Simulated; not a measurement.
# P10Gd2, PBE: a self-consistent calculation at fixed positions

Program: an electronic-structure code (development build), plane waves with its own PAW datasets. The cell is strained, with displaced atoms. It was generated, and needn't be a real material.

## Input

Lengths are in Å, energies in eV and positions fractional. Keys for the starting density, mixing and convergence are left out.

```yaml
crystal:
  lattice:
    - [5.038844, 0.011797, 0.052326]
    - [0.022613, 9.828757, 0.070394]
    - [-1.140258, 0.036258, 5.407274]
  atoms:
    - { symbol: P, position: [0.273425, 0.262585, 0.87967] }
    - { symbol: P, position: [0.73078, 0.748484, 0.094756] }
    - { symbol: P, position: [0.460527, 0.608815, 0.090079] }
    - { symbol: P, position: [0.549897, 0.122556, 0.943703] }
    - { symbol: P, position: [0.574374, 0.405326, 0.973304] }
    - { symbol: P, position: [0.382335, 0.916077, 0.081585] }
    - { symbol: P, position: [0.290368, 0.530386, 0.390015] }
    - { symbol: P, position: [0.701102, 0.019239, 0.608872] }
    - { symbol: P, position: [0.71287, 0.490515, 0.58674] }
    - { symbol: P, position: [0.280878, 0.928496, 0.444322] }
    - { symbol: Gd, position: [0.94944, 0.256288, 0.328235] }
    - { symbol: Gd, position: [0.950423, 0.744783, 0.678895] }
kpoints:
  mp_grid: { grid: [4, 2, 4], shift: [0.0, 0.0, 0.0] }
magnetization:
  spin_polarized: false
scf:
  occupations: { method: fermi_dirac }
  lower_state_search: "off"
hamiltonian:
  pseudopotentials: { kind: paw }
  xc: pbe
basis:
  ecutwfc: 420
```

## Result

- Free energy: -26209.8147 eV per cell, -2184.1512 eV per atom (its zero depends on the PAW datasets)
- Energy extrapolated to zero smearing: -26208.9208 eV per cell
- Valence electrons: 86
- k-points at the start of the run: 20
- Spin: not polarised

Electrons near each atom are the smooth valence density's integral over a sphere (radii in Å: P 1.39, Gd 1.40). The spheres may overlap, only waves up to 11 Å⁻¹ are summed, and the values aren't ionic charges.

| Atom | Electrons |
|---|---|
| P 1 | 5.10 |
| P 2 | 4.89 |
| P 3 | 5.20 |
| P 4 | 4.97 |
| P 5 | 4.85 |
| P 6 | 4.57 |
| P 7 | 4.64 |
| P 8 | 4.42 |
| P 9 | 4.51 |
| P 10 | 4.55 |
| Gd 11 | 15.75 |
| Gd 12 | 15.80 |

Long-wave Fourier components of the smooth valence density, as its integral over the cell times exp(-iG·r), in electrons:

| h k l | d, Å | Re | Im |
|---|---|---|---|
| 0 1 0 | 9.828 | -2.12 | 1.52 |
| 0 0 1 | 5.418 | -6.65 | -0.43 |
| 1 0 0 | 4.941 | 10.8 | 8.29 |
| 0 2 0 | 4.914 | -19.4 | 1.07 |
| 0 1 1 | 4.774 | -16.4 | 0.42 |
| 0 1 -1 | 4.717 | 16.6 | -2.93 |
| 1 1 0 | 4.428 | -0.89 | -1.17 |
| 1 -1 0 | 4.402 | 0.20 | -2.09 |
| 1 0 -1 | 4.070 | -14.4 | -4.30 |
| 1 -1 -1 | 3.767 | -19.0 | -9.05 |
| 1 1 -1 | 3.754 | 21.0 | 9.67 |
| 0 2 1 | 3.666 | 3.92 | -1.46 |
| 0 2 -1 | 3.614 | 0.40 | -0.53 |
| 1 2 0 | 3.497 | -23.8 | -5.72 |

This state isn't known to be the ground state.
